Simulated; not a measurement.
# CuZr2Sb3, a composed functional: a self-consistent calculation at fixed positions

Program: an electronic-structure code (development build), plane waves with its own PAW datasets. The cell is strained, with displaced atoms. It was generated, and needn't be a real material.

## Input

Lengths are in Å, energies in eV and positions fractional. Keys for the starting density, mixing and convergence are left out.

```yaml
crystal:
  lattice:
    - [3.911647, -0.079563, 0.040496]
    - [-0.079563, 3.848195, -0.077827]
    - [0.089381, -0.171776, 8.658243]
  atoms:
    - { symbol: Cu, position: [0.042259, 0.014972, 0.983495] }
    - { symbol: Zr, position: [0.001933, 0.490004, 0.724607] }
    - { symbol: Zr, position: [0.501682, 0.019617, 0.256771] }
    - { symbol: Sb, position: [0.532467, 0.439265, 0.006062] }
    - { symbol: Sb, position: [0.049916, 0.38797, 0.39577] }
    - { symbol: Sb, position: [0.47966, 0.922018, 0.607626] }
kpoints:
  mp_grid: { grid: [5, 5, 2], shift: [0.0, 0.5, 0.5] }
magnetization:
  spin_polarized: false
scf:
  occupations: { method: fermi_dirac, width: 0.0467 }
  lower_state_search: "off"
hamiltonian:
  pseudopotentials: { kind: paw }
  xc: { exchange: pbe, correlation: lda }
basis:
  ecutwfc: 420
```

## Result

- Free energy: -34741.5975 eV per cell, -5790.2662 eV per atom (its zero depends on the PAW datasets)
- Energy extrapolated to zero smearing: -34741.5799 eV per cell
- Valence electrons: 88
- k-points at the start of the run: 25
- Spin: not polarised

Electrons near each atom are the smooth valence density's integral over a sphere (radii in Å: Cu 1.40, Zr 1.40, Sb 1.40). The spheres may overlap, only waves up to 11 Å⁻¹ are summed, and the values aren't ionic charges.

| Atom | Electrons |
|---|---|
| Cu 1 | 18.61 |
| Zr 2 | 10.13 |
| Zr 3 | 10.22 |
| Sb 4 | 13.37 |
| Sb 5 | 13.46 |
| Sb 6 | 13.38 |

Long-wave Fourier components of the smooth valence density, as its integral over the cell times exp(-iG·r), in electrons:

| h k l | d, Å | Re | Im |
|---|---|---|---|
| 0 0 1 | 8.652 | 8.04 | 1.48 |
| 0 0 2 | 4.326 | 16.8 | 0.53 |
| 1 0 0 | 3.909 | 4.52 | -6.78 |
| 0 1 0 | 3.844 | 7.26 | -8.83 |
| 1 0 1 | 3.588 | 3.93 | 5.39 |
| 0 1 -1 | 3.565 | 13.6 | -1.96 |
| 1 0 -1 | 3.536 | 4.86 | -2.32 |
| 0 1 1 | 3.462 | -1.28 | -5.12 |
| 0 1 -2 | 2.931 | -3.88 | 4.03 |
| 1 0 2 | 2.929 | 8.07 | 14.9 |
| 0 0 3 | 2.884 | 32.8 | 3.79 |
| 1 0 -2 | 2.873 | 3.32 | -20.3 |
| 0 1 2 | 2.819 | 15.0 | -11.7 |
| 1 -1 0 | 2.798 | -2.22 | 2.82 |

This state isn't known to be the ground state.
